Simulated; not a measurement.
# Yb2Cl2O4H4, a composed functional: a self-consistent calculation at fixed positions

Program: an electronic-structure code (development build), plane waves with its own PAW datasets. The cell is a known structure type with other elements put in, at an estimated volume. It was generated, and needn't be a real material.

## Input

Lengths are in Å, energies in eV and positions fractional. Keys for the starting density, mixing and convergence are left out.

```yaml
crystal:
  lattice:
    - [6.056543, 0.0, 0.0]
    - [0.0, 3.65141, 0.0]
    - [-2.272176, 0.0, 6.149745]
  atoms:
    - { symbol: Yb, position: [0.29844, 0.25, 0.1233] }
    - { symbol: Yb, position: [0.70156, 0.75, 0.8767] }
    - { symbol: Cl, position: [0.2416, 0.75, 0.4347] }
    - { symbol: Cl, position: [0.7584, 0.25, 0.5653] }
    - { symbol: O, position: [0.1009, 0.75, 0.9135] }
    - { symbol: O, position: [0.8991, 0.25, 0.0865] }
    - { symbol: H, position: [0.1189, 0.75, 0.773] }
    - { symbol: H, position: [0.8811, 0.25, 0.227] }
    - { symbol: O, position: [0.5619, 0.75, 0.1646] }
    - { symbol: O, position: [0.4381, 0.25, 0.8354] }
    - { symbol: H, position: [0.687, 0.75, 0.3042] }
    - { symbol: H, position: [0.313, 0.25, 0.6958] }
kpoints:
  mp_grid: { grid: [3, 5, 3], shift: [0.0, 0.5, 0.0] }
magnetization:
  spin_polarized: false
scf:
  occupations: { method: fermi_dirac }
  lower_state_search: "off"
hamiltonian:
  pseudopotentials: { kind: paw }
  xc: { exchange: { pbe: 0.46, b88: 0.54 }, correlation: pbesol }
basis:
  ecutwfc: 420
```

## Result

- Free energy: -32176.2696 eV per cell, -2681.3558 eV per atom (its zero depends on the PAW datasets)
- Energy extrapolated to zero smearing: -32175.9786 eV per cell
- Valence electrons: 90
- k-points at the start of the run: 15
- Spin: not polarised

Electrons near each atom are the smooth valence density's integral over a sphere (radii in Å: Yb 1.40, Cl 1.28, O 0.95, H 0.66). The spheres may overlap, only waves up to 11 Å⁻¹ are summed, and the values aren't ionic charges.

| Atom | Electrons |
|---|---|
| Yb 1 | 21.97 |
| Yb 2 | 21.97 |
| Cl 3 | 6.25 |
| Cl 4 | 6.25 |
| O 5 | 5.88 |
| O 6 | 5.88 |
| H 7 | 1.06 |
| H 8 | 1.06 |
| O 9 | 5.88 |
| O 10 | 5.88 |
| H 11 | 1.06 |
| H 12 | 1.06 |

Long-wave Fourier components of the smooth valence density, as its integral over the cell times exp(-iG·r), in electrons:

| h k l | d, Å | Re | Im |
|---|---|---|---|
| 0 0 1 | 6.150 | 34.7 | 0.00 |
| 1 0 0 | 5.681 | -12.7 | 0.00 |
| 1 0 -1 | 5.158 | 15.9 | 0.00 |
| 1 0 1 | 3.598 | -25.0 | 0.00 |
| 1 0 -2 | 3.210 | 26.3 | 0.00 |
| 0 1 1 | 3.140 | -17.2 | 0.00 |
| 0 1 -1 | 3.140 | 17.2 | 0.00 |
| 0 0 2 | 3.075 | 3.82 | 0.00 |
| 1 1 0 | 3.072 | -22.5 | 0.00 |
| 1 -1 0 | 3.072 | 22.5 | 0.00 |
| 2 0 -1 | 3.006 | -18.9 | 0.00 |
| 1 1 -1 | 2.980 | -20.2 | 0.00 |
| 1 -1 -1 | 2.980 | 20.2 | 0.00 |
| 2 0 0 | 2.841 | -24.1 | 0.00 |

This state isn't known to be the ground state.
